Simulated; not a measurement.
# Mg3Tl3Ce3, PBE: a self-consistent calculation at fixed positions

Program: an electronic-structure code (development build), plane waves with its own PAW datasets. The cell is strained, with displaced atoms. It was generated, and needn't be a real material.

## Input

Lengths are in Å, energies in eV and positions fractional. Keys for the starting density, mixing and convergence are left out.

```yaml
crystal:
  lattice:
    - [3.80947, 6.599896, -0.003232]
    - [-3.820695, 6.606376, 0.002861]
    - [-0.003729, -0.000131, 4.66995]
  atoms:
    - { symbol: Mg, position: [0.781664, 0.217692, 0.511976] }
    - { symbol: Mg, position: [0.237025, 0.993208, 0.517808] }
    - { symbol: Mg, position: [0.99325, 0.746935, 0.493348] }
    - { symbol: Tl, position: [0.011445, 0.990669, 0.999721] }
    - { symbol: Tl, position: [0.653148, 0.660647, 0.504432] }
    - { symbol: Tl, position: [0.330123, 0.326832, 0.49132] }
    - { symbol: Ce, position: [0.426336, 0.570204, 0.011785] }
    - { symbol: Ce, position: [0.576949, 0.001603, 0.977677] }
    - { symbol: Ce, position: [0.007179, 0.423668, 0.98666] }
kpoints:
  mp_grid: { grid: [3, 3, 4], shift: [0.0, 0.5, 0.5] }
magnetization:
  spin_polarized: false
scf:
  occupations: { method: fermi_dirac }
  lower_state_search: "off"
hamiltonian:
  pseudopotentials: { kind: paw }
  xc: pbe
basis:
  ecutwfc: 420
```

## Result

- Free energy: -59832.5286 eV per cell, -6648.0587 eV per atom (its zero depends on the PAW datasets)
- Energy extrapolated to zero smearing: -59832.0911 eV per cell
- Valence electrons: 105
- k-points at the start of the run: 18
- Spin: not polarised

Electrons near each atom are the smooth valence density's integral over a sphere (radii in Å: Mg 1.40, Tl 1.40, Ce 1.40). The spheres may overlap, only waves up to 11 Å⁻¹ are summed, and the values aren't ionic charges.

| Atom | Electrons |
|---|---|
| Mg 1 | 8.96 |
| Mg 2 | 8.99 |
| Mg 3 | 8.96 |
| Tl 4 | 11.50 |
| Tl 5 | 11.52 |
| Tl 6 | 11.53 |
| Ce 7 | 9.32 |
| Ce 8 | 9.31 |
| Ce 9 | 9.32 |

Long-wave Fourier components of the smooth valence density, as its integral over the cell times exp(-iG·r), in electrons:

| h k l | d, Å | Re | Im |
|---|---|---|---|
| 0 1 0 | 6.612 | 3.10 | 0.36 |
| 1 1 0 | 6.603 | 2.68 | -0.32 |
| 1 0 0 | 6.602 | 3.42 | -1.46 |
| 0 0 1 | 4.670 | -11.7 | 2.16 |
| 0 1 1 | 3.817 | 3.66 | 2.02 |
| 1 2 0 | 3.816 | 13.5 | -2.59 |
| 1 -1 0 | 3.815 | 12.0 | -2.33 |
| 1 0 -1 | 3.815 | 3.70 | -0.72 |
| 1 1 -1 | 3.813 | 1.90 | 1.84 |
| 1 1 1 | 3.813 | 5.16 | 0.12 |
| 0 1 -1 | 3.812 | 2.25 | -1.91 |
| 2 1 0 | 3.810 | 10.9 | 4.94 |
| 1 0 1 | 3.810 | 1.89 | -0.46 |
| 0 2 0 | 3.306 | 4.71 | -2.16 |

This state isn't known to be the ground state.
